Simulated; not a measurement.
# Ge3Zn3Li3, r2SCAN: a self-consistent calculation at fixed positions

Program: an electronic-structure code (development build), plane waves with its own PAW datasets. The cell is strained, with displaced atoms. It was generated, and needn't be a real material.

## Input

Lengths are in Å, energies in eV and positions fractional. Keys for the starting density, mixing and convergence are left out.

```yaml
crystal:
  lattice:
    - [2.171957, 3.806354, -0.010855]
    - [-2.167035, 3.803512, -0.020067]
    - [0.020169, -0.039087, 9.651837]
  atoms:
    - { symbol: Ge, position: [0.034336, 0.979931, 0.000755] }
    - { symbol: Zn, position: [0.008468, 0.97547, 0.302867] }
    - { symbol: Zn, position: [0.983233, 0.961467, 0.700323] }
    - { symbol: Li, position: [0.27907, 0.390226, 0.49407] }
    - { symbol: Zn, position: [0.684126, 0.663034, 0.993767] }
    - { symbol: Li, position: [0.315125, 0.326841, 0.15923] }
    - { symbol: Li, position: [0.366798, 0.325929, 0.842059] }
    - { symbol: Ge, position: [0.670568, 0.697068, 0.343641] }
    - { symbol: Ge, position: [0.671559, 0.65774, 0.619299] }
kpoints:
  mp_grid: { grid: [5, 5, 2], shift: [0.5, 0.5, 0.0] }
magnetization:
  spin_polarized: false
scf:
  occupations: { method: fermi_dirac }
  lower_state_search: "off"
hamiltonian:
  pseudopotentials: { kind: paw }
  xc: r2scan
basis:
  ecutwfc: 500
```

## Result

- Free energy: -23502.9878 eV per cell, -2611.4431 eV per atom (its zero depends on the PAW datasets)
- Energy extrapolated to zero smearing: -23502.9537 eV per cell
- Valence electrons: 87
- k-points at the start of the run: 26
- Spin: not polarised

Electrons near each atom are the smooth valence density's integral over a sphere (radii in Å: Ge 1.40, Zn 1.40, Li 1.40). The spheres may overlap, only waves up to 11 Å⁻¹ are summed, and the values aren't ionic charges.

| Atom | Electrons |
|---|---|
| Ge 1 | 13.02 |
| Zn 2 | 11.27 |
| Zn 3 | 11.19 |
| Li 4 | 2.65 |
| Zn 5 | 11.29 |
| Li 6 | 2.56 |
| Li 7 | 2.54 |
| Ge 8 | 13.01 |
| Ge 9 | 12.92 |

Long-wave Fourier components of the smooth valence density, as the integral over the cell of the density times exp(-iG·r), in electrons:

| h k l | d, Å | Re | Im |
|---|---|---|---|
| 0 0 1 | 9.652 | 0.60 | -1.67 |
| 0 0 2 | 4.826 | 2.44 | 0.31 |
| 1 1 0 | 3.805 | 8.17 | -16.9 |
| 1 0 0 | 3.771 | 12.8 | 20.5 |
| 0 1 0 | 3.767 | 11.4 | 27.6 |
| 1 1 -1 | 3.550 | 9.47 | -0.79 |
| 1 1 1 | 3.530 | 5.07 | 3.87 |
| 0 1 -1 | 3.518 | 5.61 | -3.32 |
| 1 0 -1 | 3.513 | 7.25 | -6.00 |
| 1 0 1 | 3.512 | 5.82 | -5.63 |
| 0 1 1 | 3.500 | 7.92 | -5.95 |
| 0 0 3 | 3.217 | 43.9 | 6.23 |
| 1 1 -2 | 3.000 | -5.60 | -7.36 |
| 0 1 -2 | 2.981 | -7.36 | 0.77 |

This state isn't known to be the ground state.
